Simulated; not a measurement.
# Ga4W8, a composed functional: a self-consistent calculation at fixed positions

Program: an electronic-structure code (development build), plane waves with its own PAW datasets. The cell is a known structure type with other elements put in, at an estimated volume. It was generated, and needn't be a real material.

## Input

Lengths are in Å, energies in eV and positions fractional. Keys for the starting density, mixing and convergence are left out.

```yaml
crystal:
  lattice:
    - [6.489417, 0.0, 0.0]
    - [0.0, 3.934866, 0.0]
    - [0.0, 0.0, 7.450434]
  atoms:
    - { symbol: Ga, position: [0.2607, 0.25, 0.8895] }
    - { symbol: Ga, position: [0.2393, 0.75, 0.3895] }
    - { symbol: Ga, position: [0.7607, 0.25, 0.6105] }
    - { symbol: Ga, position: [0.7393, 0.75, 0.1105] }
    - { symbol: W, position: [0.63, 0.25, 0.92] }
    - { symbol: W, position: [0.87, 0.75, 0.42] }
    - { symbol: W, position: [0.13, 0.25, 0.58] }
    - { symbol: W, position: [0.37, 0.75, 0.08] }
    - { symbol: W, position: [0.05, 0.25, 0.17] }
    - { symbol: W, position: [0.45, 0.75, 0.67] }
    - { symbol: W, position: [0.55, 0.25, 0.33] }
    - { symbol: W, position: [0.95, 0.75, 0.83] }
kpoints:
  mp_grid: { grid: [3, 5, 3], shift: [0.5, 0.5, 0.5] }
magnetization:
  spin_polarized: false
scf:
  occupations: { method: fermi_dirac }
  lower_state_search: "off"
hamiltonian:
  pseudopotentials: { kind: paw }
  xc: { exchange: r2scan, correlation: pbe }
basis:
  ecutwfc: 500
```

## Result

- Free energy: -98310.7175 eV per cell, -8192.5598 eV per atom (its zero depends on the PAW datasets)
- Energy extrapolated to zero smearing: -98310.5788 eV per cell
- Valence electrons: 164
- k-points at the start of the run: 12
- Spin: not polarised

Electrons near each atom are the smooth valence density's integral over a sphere (radii in Å: Ga 1.40, W 1.40). The spheres may overlap, only waves up to 11 Å⁻¹ are summed, and the values aren't ionic charges.

| Atom | Electrons |
|---|---|
| Ga 1 | 12.99 |
| Ga 2 | 12.99 |
| Ga 3 | 12.99 |
| Ga 4 | 12.99 |
| W 5 | 12.64 |
| W 6 | 12.64 |
| W 7 | 12.64 |
| W 8 | 12.64 |
| W 9 | 12.21 |
| W 10 | 12.21 |
| W 11 | 12.21 |
| W 12 | 12.21 |

Long-wave Fourier components of the smooth valence density, as its integral over the cell times exp(-iG·r), in electrons:

| h k l | d, Å | Re | Im |
|---|---|---|---|
| 1 0 1 | 4.893 | -8.53 | 0.00 |
| 1 0 -1 | 4.893 | -8.53 | 0.00 |
| 0 0 2 | 3.725 | 7.47 | 0.00 |
| 0 1 1 | 3.479 | 11.8 | 0.00 |
| 0 1 -1 | 3.479 | -11.8 | 0.00 |
| 2 0 0 | 3.245 | -14.0 | 0.00 |
| 1 0 2 | 3.231 | 9.34 | 0.00 |
| 1 0 -2 | 3.231 | -9.34 | 0.00 |
| 1 1 1 | 3.067 | -13.5 | 0.00 |
| 1 1 -1 | 3.067 | -13.5 | 0.00 |
| 1 -1 1 | 3.067 | 13.5 | 0.00 |
| 1 -1 -1 | 3.067 | 13.5 | 0.00 |
| 2 0 1 | 2.975 | -4.08 | 0.00 |
| 2 0 -1 | 2.975 | 4.08 | 0.00 |

This state isn't known to be the ground state.
